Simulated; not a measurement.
# Sr2Au2Sn2, r2SCAN: a self-consistent calculation at fixed positions

Program: an electronic-structure code (development build), plane waves with its own PAW datasets. The cell is a known structure type with other elements put in, at an estimated volume, with no exact symmetry. It was generated, and needn't be a real material.

## Input

Lengths are in Å, energies in eV and positions fractional. Keys for the starting density, mixing and convergence are left out.

```yaml
crystal:
  lattice:
    - [2.31549941, 4.01663382, 0.0102823]
    - [-2.31209967, 4.01467091, 0.0042126]
    - [0.01098341, 0.0151436, 8.5617342]
  atoms:
    - { symbol: Sr, position: [0.316419, 0.353481, 0.240252] }
    - { symbol: Sr, position: [0.624311, 0.695438, 0.757855] }
    - { symbol: Au, position: [0.002522, 0.989303, 0.999091] }
    - { symbol: Au, position: [0.012543, 0.004246, 0.498704] }
    - { symbol: Sn, position: [0.350082, 0.317037, 0.75146] }
    - { symbol: Sn, position: [0.678819, 0.667423, 0.2502] }
kpoints:
  mp_grid: { grid: [5, 5, 2], shift: [0.5, 0.0, 0.5] }
magnetization:
  spin_polarized: false
scf:
  occupations: { method: fermi_dirac }
  lower_state_search: "off"
hamiltonian:
  pseudopotentials: { kind: paw }
  xc: r2scan
basis:
  ecutwfc: 500
```

## Result

- Free energy: -45510.7315 eV per cell, -7585.1219 eV per atom (its zero depends on the PAW datasets)
- Energy extrapolated to zero smearing: -45510.6678 eV per cell
- Valence electrons: 86
- k-points at the start of the run: 25
- Spin: not polarised

Electrons near each atom are the smooth valence density's integral over a sphere (radii in Å: Sr 1.40, Au 1.40, Sn 1.40). The spheres may overlap, only waves up to 11 Å⁻¹ are summed, and the values aren't ionic charges.

| Atom | Electrons |
|---|---|
| Sr 1 | 8.34 |
| Sr 2 | 8.36 |
| Au 3 | 17.74 |
| Au 4 | 17.71 |
| Sn 5 | 12.43 |
| Sn 6 | 12.41 |

Long-wave Fourier components of the smooth valence density, as its integral over the cell times exp(-iG·r), in electrons:

| h k l | d, Å | Re | Im |
|---|---|---|---|
| 0 0 1 | 8.562 | 1.08 | -0.04 |
| 0 0 2 | 4.281 | -4.05 | 0.47 |
| 1 1 0 | 4.016 | 12.5 | -0.51 |
| 1 0 0 | 4.011 | 11.7 | -1.72 |
| 0 1 0 | 4.008 | 14.0 | 1.02 |
| 1 1 1 | 3.641 | -6.26 | 3.24 |
| 1 0 1 | 3.638 | 6.74 | -2.58 |
| 0 1 -1 | 3.631 | -7.45 | -1.13 |
| 1 1 -1 | 3.631 | 5.73 | 1.30 |
| 0 1 1 | 3.629 | 6.72 | 3.49 |
| 1 0 -1 | 3.627 | -7.43 | 3.89 |
| 1 1 2 | 2.934 | 36.2 | -0.55 |
| 1 0 2 | 2.933 | 35.4 | -0.82 |
| 0 1 -2 | 2.926 | 35.0 | -0.23 |

This state isn't known to be the ground state.
